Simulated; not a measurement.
# Se2Mg2, PBEsol with spin-orbit coupling: a self-consistent calculation at fixed positions

Program: an electronic-structure code (development build), plane waves with its own PAW datasets. The cell is a crystal's, with a point defect. It was generated, and needn't be a real material.

## Input

Lengths are in Å, energies in eV and positions fractional. Keys for the starting density, mixing and convergence are left out.

```yaml
crystal:
  lattice:
    - [-2.763131, 0.017044, 2.761304]
    - [2.763379, 0.076248, 2.761552]
    - [0.059204, 5.403019, 0.093292]
  atoms:
    - { symbol: Se, position: [0.999369, 0.010002, 0.992781] }
    - { symbol: Mg, position: [0.49944, 0.517759, 0.494391] }
    - { symbol: Se, position: [0.006913, 0.9963, 0.496872] }
    - { symbol: Mg, position: [0.498782, 0.495299, 0.996394] }
kpoints:
  mp_grid: { grid: [5, 5, 4], shift: [0.5, 0.0, 0.5] }
magnetization:
  noncollinear: true
  spin_orbit: true
scf:
  occupations: { method: fermi_dirac }
hamiltonian:
  pseudopotentials: { kind: paw_fr }
  xc: pbesol
basis:
  ecutwfc: 420
```

## Result

- Free energy: -14674.0836 eV per cell, -3668.5209 eV per atom (its zero depends on the PAW datasets)
- Energy extrapolated to zero smearing: -14674.0502 eV per cell
- Valence electrons: 52
- k-points at the start of the run: 50
- Spin: spinor wavefunctions, with every site's spin moment under 0.01 μB

Electrons near each atom are the smooth valence density's integral over a sphere (radii in Å: Se 1.40, Mg 1.40). The spheres may overlap, only waves up to 11 Å⁻¹ are summed, and the values aren't ionic charges.

| Atom | Electrons |
|---|---|
| Se 1 | 15.06 |
| Mg 2 | 8.97 |
| Se 3 | 15.06 |
| Mg 4 | 8.96 |

Long-wave Fourier components of the smooth valence density, as its integral over the cell times exp(-iG·r), in electrons:

| h k l | d, Å | Re | Im |
|---|---|---|---|
| 0 0 1 | 5.400 | -0.01 | 0.25 |
| 1 0 0 | 3.906 | 9.47 | -0.59 |
| 0 1 0 | 3.904 | 9.50 | 0.15 |
| 0 1 1 | 3.225 | 0.00 | -1.64 |
| 1 0 1 | 3.178 | -0.01 | 0.89 |
| 1 0 -1 | 3.152 | 0.01 | 0.12 |
| 0 1 -1 | 3.106 | -0.14 | -2.36 |
| 1 -1 0 | 2.763 | 33.9 | 0.63 |
| 1 1 0 | 2.760 | 33.9 | -1.29 |
| 0 0 2 | 2.700 | 33.8 | 2.11 |
| 1 1 1 | 2.493 | 0.00 | 0.74 |
| 1 -1 -1 | 2.481 | 0.05 | 0.21 |
| 1 -1 1 | 2.438 | 0.03 | 0.52 |
| 1 1 -1 | 2.424 | 0.02 | 0.41 |

This state isn't known to be the ground state.
